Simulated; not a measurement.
# V2Cl2O2, PBE +U: a self-consistent calculation at fixed positions

Program: an electronic-structure code (development build), plane waves with its own PAW datasets. The cell is strained, with displaced atoms. It was generated, and needn't be a real material.

## Input

Lengths are in Å, energies in eV and positions fractional. Keys for the starting density, mixing and convergence are left out.

```yaml
crystal:
  lattice:
    - [3.675407, -0.001453, 0.058351]
    - [-0.001269, 3.197307, 0.034251]
    - [0.122104, 0.082098, 7.704879]
  atoms:
    - { symbol: V, position: [0.983485, 0.480447, 0.132342] }
    - { symbol: V, position: [0.509574, 0.007386, 0.888781] }
    - { symbol: Cl, position: [0.988963, 0.036067, 0.318415] }
    - { symbol: Cl, position: [0.492433, 0.520855, 0.676433] }
    - { symbol: O, position: [0.986316, 0.949317, 0.959683] }
    - { symbol: O, position: [0.501018, 0.498406, 0.028611] }
kpoints:
  mp_grid: { grid: [5, 6, 3], shift: [0.5, 0.5, 0.0] }
magnetization:
  spin_polarized: true
scf:
  occupations: { method: fermi_dirac }
hamiltonian:
  pseudopotentials: { kind: paw }
  xc: pbe
  hubbard:
    projectors: all-electron-ortho-atomic
    sites: [{ species: V, l: d, u_eff: 1.47 }]
basis:
  ecutwfc: 420
```

## Result

- Free energy: -9120.9058 eV per cell, -1520.1510 eV per atom (its zero depends on the PAW datasets)
- Energy extrapolated to zero smearing: -9120.8853 eV per cell
- Valence electrons: 52
- k-points at the start of the run: 45
- Spin: collinear
- Total spin moment of the cell: about 4.0 μB

Electrons near each atom are the smooth valence density's integral over a sphere (radii in Å: V 1.40, Cl 1.28, O 0.95). The spheres may overlap, only waves up to 11 Å⁻¹ are summed, and the values aren't ionic charges. The spin moments are the program's own, from other spheres that don't overlap.

| Atom | Electrons | Spin moment, μB |
|---|---|---|
| V 1 | 13.09 | 1.55 |
| V 2 | 13.23 | 1.36 |
| Cl 3 | 6.52 | 0.00 |
| Cl 4 | 6.36 | 0.01 |
| O 5 | 5.83 | -0.01 |
| O 6 | 5.85 | -0.02 |

Long-wave Fourier components of the smooth valence density, as its integral over the cell times exp(-iG·r), in electrons:

| h k l | d, Å | Re | Im |
|---|---|---|---|
| 0 0 1 | 7.701 | 22.9 | -0.76 |
| 0 0 2 | 3.850 | 4.14 | 0.30 |
| 1 0 0 | 3.674 | 0.00 | 2.10 |
| 1 0 1 | 3.358 | -0.11 | -16.1 |
| 1 0 -1 | 3.276 | -1.41 | 18.6 |
| 0 1 0 | 3.197 | -0.29 | -0.43 |
| 0 1 1 | 2.975 | -1.37 | 7.40 |
| 0 1 -1 | 2.930 | 2.60 | -6.47 |
| 1 0 2 | 2.701 | -2.59 | -6.88 |
| 1 0 -2 | 2.617 | -2.35 | 7.41 |
| 0 0 3 | 2.567 | 1.99 | 2.92 |
| 0 1 2 | 2.486 | 0.94 | 22.4 |
| 0 1 -2 | 2.434 | 1.81 | -19.4 |
| 1 -1 0 | 2.413 | -1.85 | 0.44 |

This state isn't known to be the ground state.
